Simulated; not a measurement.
# S2Au2Ca6, PBE: a self-consistent calculation at fixed positions

Program: an electronic-structure code (development build), plane waves with its own PAW datasets. The cell is disordered. It was generated, and needn't be a real material.

## Input

Lengths are in Å, energies in eV and positions fractional. Keys for the starting density, mixing and convergence are left out.

```yaml
crystal:
  lattice:
    - [6.219113, 0.054932, -0.312202]
    - [-1.317187, 6.538686, -1.225078]
    - [0.221289, 0.219611, 6.214998]
  atoms:
    - { symbol: S, position: [0.55055, 0.179876, 0.016078] }
    - { symbol: S, position: [0.2685, 0.912779, 0.899956] }
    - { symbol: Au, position: [0.354696, 0.726364, 0.197099] }
    - { symbol: Au, position: [0.77242, 0.372988, 0.36182] }
    - { symbol: Ca, position: [0.727091, 0.574475, 0.982957] }
    - { symbol: Ca, position: [0.023245, 0.25443, 0.792869] }
    - { symbol: Ca, position: [0.370182, 0.587399, 0.617098] }
    - { symbol: Ca, position: [0.963239, 0.018062, 0.194664] }
    - { symbol: Ca, position: [0.416879, 0.098306, 0.530567] }
    - { symbol: Ca, position: [0.934751, 0.782075, 0.593327] }
kpoints:
  mp_grid: { grid: [3, 3, 3], shift: [0.5, 0.5, 0.5] }
magnetization:
  spin_polarized: false
scf:
  occupations: { method: methfessel_paxton, width: 0.011 }
  lower_state_search: "off"
hamiltonian:
  pseudopotentials: { kind: paw }
  xc: pbe
basis:
  ecutwfc: 420
```

## Result

- Free energy: -39006.2047 eV per cell, -3900.6205 eV per atom (its zero depends on the PAW datasets)
- Energy extrapolated to zero smearing: -39006.2047 eV per cell
- Valence electrons: 110
- k-points at the start of the run: 14
- Spin: not polarised

Electrons near each atom are the smooth valence density's integral over a sphere (radii in Å: S 1.32, Au 1.40, Ca 1.40). The spheres may overlap, only waves up to 11 Å⁻¹ are summed, and the values aren't ionic charges.

| Atom | Electrons |
|---|---|
| S 1 | 5.33 |
| S 2 | 5.48 |
| Au 3 | 17.84 |
| Au 4 | 17.86 |
| Ca 5 | 8.55 |
| Ca 6 | 8.48 |
| Ca 7 | 8.53 |
| Ca 8 | 8.52 |
| Ca 9 | 8.51 |
| Ca 10 | 8.58 |

Long-wave Fourier components of the smooth valence density, as its integral over the cell times exp(-iG·r), in electrons:

| h k l | d, Å | Re | Im |
|---|---|---|---|
| 0 1 0 | 6.591 | -6.01 | 5.01 |
| 0 0 1 | 6.144 | -4.55 | -13.5 |
| 1 0 0 | 6.124 | -3.35 | 2.01 |
| 1 -1 0 | 4.955 | -14.3 | -6.52 |
| 0 1 -1 | 4.897 | -0.13 | 4.16 |
| 1 0 -1 | 4.432 | -8.29 | -9.63 |
| 1 0 1 | 4.248 | 5.70 | 3.47 |
| 0 1 1 | 4.176 | 8.36 | 8.44 |
| 1 1 0 | 4.130 | 24.8 | -21.7 |
| 1 -1 1 | 4.027 | 5.57 | 21.4 |
| 1 -1 -1 | 3.707 | 3.53 | -7.87 |
| 1 1 -1 | 3.650 | 11.5 | 13.0 |
| 0 2 0 | 3.296 | -10.3 | -5.12 |
| 1 1 1 | 3.241 | -7.24 | -28.0 |

This state isn't known to be the ground state.
